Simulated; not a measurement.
# N8C4Pb4, PBE: a self-consistent calculation at fixed positions

Program: an electronic-structure code (development build), plane waves with its own PAW datasets. The cell matches entry 2310547 of the Crystallography Open Database, at 1.006 times its volume per atom.

## Input

Lengths are in Å, energies in eV and positions fractional. Keys for the starting density, mixing and convergence are left out.

```yaml
crystal:
  lattice:
    - [5.564863, 0.0, 0.0]
    - [0.0, 11.757064, 0.0]
    - [0.0, 0.0, 3.875261]
  atoms:
    - { symbol: "N", position: [0.43, 0.144, 0.475] }
    - { symbol: "N", position: [0.57, 0.856, 0.975] }
    - { symbol: "N", position: [0.07, 0.644, 0.975] }
    - { symbol: "N", position: [0.93, 0.356, 0.475] }
    - { symbol: C, position: [0.62, 0.102, 0.46] }
    - { symbol: C, position: [0.38, 0.898, 0.96] }
    - { symbol: C, position: [0.88, 0.602, 0.96] }
    - { symbol: C, position: [0.12, 0.398, 0.46] }
    - { symbol: Pb, position: [0.1071, 0.1359, 0.0] }
    - { symbol: Pb, position: [0.8929, 0.8641, 0.5] }
    - { symbol: Pb, position: [0.3929, 0.6359, 0.5] }
    - { symbol: Pb, position: [0.6071, 0.3641, 0.0] }
    - { symbol: "N", position: [0.826, 0.059, 0.45] }
    - { symbol: "N", position: [0.174, 0.941, 0.95] }
    - { symbol: "N", position: [0.674, 0.559, 0.95] }
    - { symbol: "N", position: [0.326, 0.441, 0.45] }
kpoints:
  mp_grid: { grid: [3, 2, 5], shift: [0.5, 0.5, 0.5] }
magnetization:
  spin_polarized: false
scf:
  occupations: { method: fermi_dirac }
  lower_state_search: "off"
hamiltonian:
  pseudopotentials: { kind: paw }
  xc: pbe
basis:
  ecutwfc: 420
```

## Result

- Free energy: -51698.6717 eV per cell, -3231.1670 eV per atom (its zero depends on the PAW datasets)
- Energy extrapolated to zero smearing: -51698.6716 eV per cell
- Valence electrons: 112
- k-points at the start of the run: 6
- Spin: not polarised

Electrons near each atom are the smooth valence density's integral over a sphere (radii in Å: N 1.02, C 1.06, Pb 1.40). The spheres may overlap, only waves up to 11 Å⁻¹ are summed, and the values aren't ionic charges.

| Atom | Electrons |
|---|---|
| N 1 | 5.39 |
| N 2 | 5.39 |
| N 3 | 5.39 |
| N 4 | 5.39 |
| C 5 | 5.39 |
| C 6 | 5.39 |
| C 7 | 5.39 |
| C 8 | 5.39 |
| Pb 9 | 11.87 |
| Pb 10 | 11.87 |
| Pb 11 | 11.87 |
| Pb 12 | 11.87 |
| N 13 | 5.29 |
| N 14 | 5.29 |
| N 15 | 5.29 |
| N 16 | 5.29 |

Long-wave Fourier components of the smooth valence density, as its integral over the cell times exp(-iG·r), in electrons:

| h k l | d, Å | Re | Im |
|---|---|---|---|
| 0 2 0 | 5.878 | 6.66 | 0.00 |
| 1 1 0 | 5.030 | 12.5 | 0.00 |
| 1 -1 0 | 5.030 | 12.5 | 0.00 |
| 1 2 0 | 4.041 | -13.2 | 0.00 |
| 1 -2 0 | 4.041 | 13.2 | 0.00 |
| 0 1 1 | 3.680 | -5.19 | -3.04 |
| 0 1 -1 | 3.680 | 5.19 | -3.04 |
| 1 3 0 | 3.204 | -3.60 | 0.00 |
| 1 -3 0 | 3.204 | -3.60 | 0.00 |
| 1 1 1 | 3.070 | 4.28 | -24.5 |
| 1 1 -1 | 3.070 | -4.28 | -24.5 |
| 1 -1 1 | 3.070 | 4.28 | -24.5 |
| 1 -1 -1 | 3.070 | -4.28 | -24.5 |
| 0 4 0 | 2.939 | -45.8 | 0.00 |

This state isn't known to be the ground state.
